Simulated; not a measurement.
# CaB6, PBE: a self-consistent calculation at fixed positions

Program: an electronic-structure code (development build), plane waves with its own PAW datasets. The cell is strained, with displaced atoms. It was generated, and needn't be a real material.

## Input

Lengths are in Å, energies in eV and positions fractional. Keys for the starting density, mixing and convergence are left out.

```yaml
crystal:
  lattice:
    - [4.160176, -0.01169, -0.1074]
    - [-0.01169, 4.105674, -0.023644]
    - [-0.1074, -0.023644, 4.277673]
  atoms:
    - { symbol: Ca, position: [0.010665, 0.008564, 0.001695] }
    - { symbol: B, position: [0.498359, 0.493957, 0.196728] }
    - { symbol: B, position: [0.508151, 0.499591, 0.802857] }
    - { symbol: B, position: [0.199236, 0.514057, 0.498812] }
    - { symbol: B, position: [0.798849, 0.508456, 0.498134] }
    - { symbol: B, position: [0.498216, 0.205501, 0.498364] }
    - { symbol: B, position: [0.496414, 0.79905, 0.502364] }
kpoints:
  mp_grid: { grid: [4, 5, 4], shift: [0.0, 0.0, 0.0] }
magnetization:
  spin_polarized: false
scf:
  occupations: { method: fermi_dirac }
  lower_state_search: "off"
hamiltonian:
  pseudopotentials: { kind: paw }
  xc: pbe
basis:
  ecutwfc: 420
```

## Result

- Free energy: -2754.9945 eV per cell, -393.5706 eV per atom (its zero depends on the PAW datasets)
- Energy extrapolated to zero smearing: -2754.9851 eV per cell
- Valence electrons: 28
- k-points at the start of the run: 42
- Spin: not polarised

Electrons near each atom are the smooth valence density's integral over a sphere (radii in Å: Ca 1.40, B 1.15). The spheres may overlap, only waves up to 11 Å⁻¹ are summed, and the values aren't ionic charges.

| Atom | Electrons |
|---|---|
| Ca 1 | 8.34 |
| B 2 | 3.44 |
| B 3 | 3.43 |
| B 4 | 3.52 |
| B 5 | 3.53 |
| B 6 | 3.54 |
| B 7 | 3.57 |

Long-wave Fourier components of the smooth valence density, as its integral over the cell times exp(-iG·r), in electrons:

| h k l | d, Å | Re | Im |
|---|---|---|---|
| 0 0 1 | 4.273 | 0.03 | -0.11 |
| 1 0 0 | 4.156 | 0.03 | -0.45 |
| 0 1 0 | 4.105 | 0.02 | -0.19 |
| 1 0 -1 | 3.058 | 6.81 | -0.24 |
| 0 1 -1 | 2.978 | 6.65 | -0.49 |
| 0 1 1 | 2.944 | 6.41 | -0.55 |
| 1 -1 0 | 2.930 | 6.45 | -0.30 |
| 1 1 0 | 2.912 | 6.47 | -0.61 |
| 1 0 1 | 2.906 | 6.28 | -0.38 |
| 1 1 -1 | 2.457 | 6.40 | -0.55 |
| 1 -1 -1 | 2.448 | 6.61 | 0.03 |
| 1 -1 1 | 2.386 | 6.31 | -0.07 |
| 1 1 1 | 2.359 | 6.17 | -0.60 |
| 0 0 2 | 2.137 | 5.59 | -0.06 |

This state isn't known to be the ground state.
